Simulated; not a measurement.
# GaAg, HSE06: a self-consistent calculation at fixed positions

Program: an electronic-structure code (development build), plane waves with its own PAW datasets. The cell matches entry 1509342 of the Crystallography Open Database, at 1.024 times its volume per atom.

## Input

Lengths are in Å, energies in eV and positions fractional. Keys for the starting density, mixing and convergence are left out.

```yaml
crystal:
  lattice:
    - [3.19566, 0.0, 0.0]
    - [0.0, 3.19566, 0.0]
    - [0.0, 0.0, 3.19566]
  atoms:
    - { symbol: Ga, position: [0.5, 0.5, 0.5] }
    - { symbol: Ag, position: [0.0, 0.0, 0.0] }
kpoints:
  mp_grid: { grid: [4, 4, 4], shift: [0, 0, 0] }
magnetization:
  spin_polarized: false
scf:
  occupations: { method: fermi_dirac }
hamiltonian:
  pseudopotentials: { kind: paw }
  xc: hse06
basis:
  ecutwfc: 420
```

## Result

The hybrid ran on the mesh above. Its free energy and density were then corrected to a 6×6×6 mesh, by adding the change that a PBE run showed between the two meshes.

- Free energy: -11377.0882 eV per cell, -5688.5441 eV per atom (its zero depends on the PAW datasets)
- Valence electrons: 32
- k-points at the start of the run: 10
- Spin: not polarised

Electrons near each atom are the smooth valence density's integral over a sphere (radii in Å: Ga 1.40, Ag 1.40). The spheres may overlap, only waves up to 11 Å⁻¹ are summed, and the values aren't ionic charges.

| Atom | Electrons |
|---|---|
| Ga 1 | 12.01 |
| Ag 2 | 18.21 |

Long-wave Fourier components of the smooth valence density, as its integral over the cell times exp(-iG·r), in electrons:

| h k l | d, Å | Re | Im |
|---|---|---|---|
| 0 0 1 | 3.196 | 3.83 | 0.00 |
| 0 1 0 | 3.196 | 3.83 | 0.00 |
| 1 0 0 | 3.196 | 3.83 | 0.00 |
| 0 1 1 | 2.260 | 17.3 | 0.00 |
| 0 1 -1 | 2.260 | 17.3 | 0.00 |
| 1 0 1 | 2.260 | 17.3 | 0.00 |
| 1 0 -1 | 2.260 | 17.3 | 0.00 |
| 1 1 0 | 2.260 | 17.3 | 0.00 |
| 1 -1 0 | 2.260 | 17.3 | 0.00 |
| 1 1 1 | 1.845 | 0.92 | 0.00 |
| 1 1 -1 | 1.845 | 0.92 | 0.00 |
| 1 -1 1 | 1.845 | 0.92 | 0.00 |
| 1 -1 -1 | 1.845 | 0.92 | 0.00 |
| 0 0 2 | 1.598 | 11.5 | 0.00 |

This state isn't known to be the ground state.
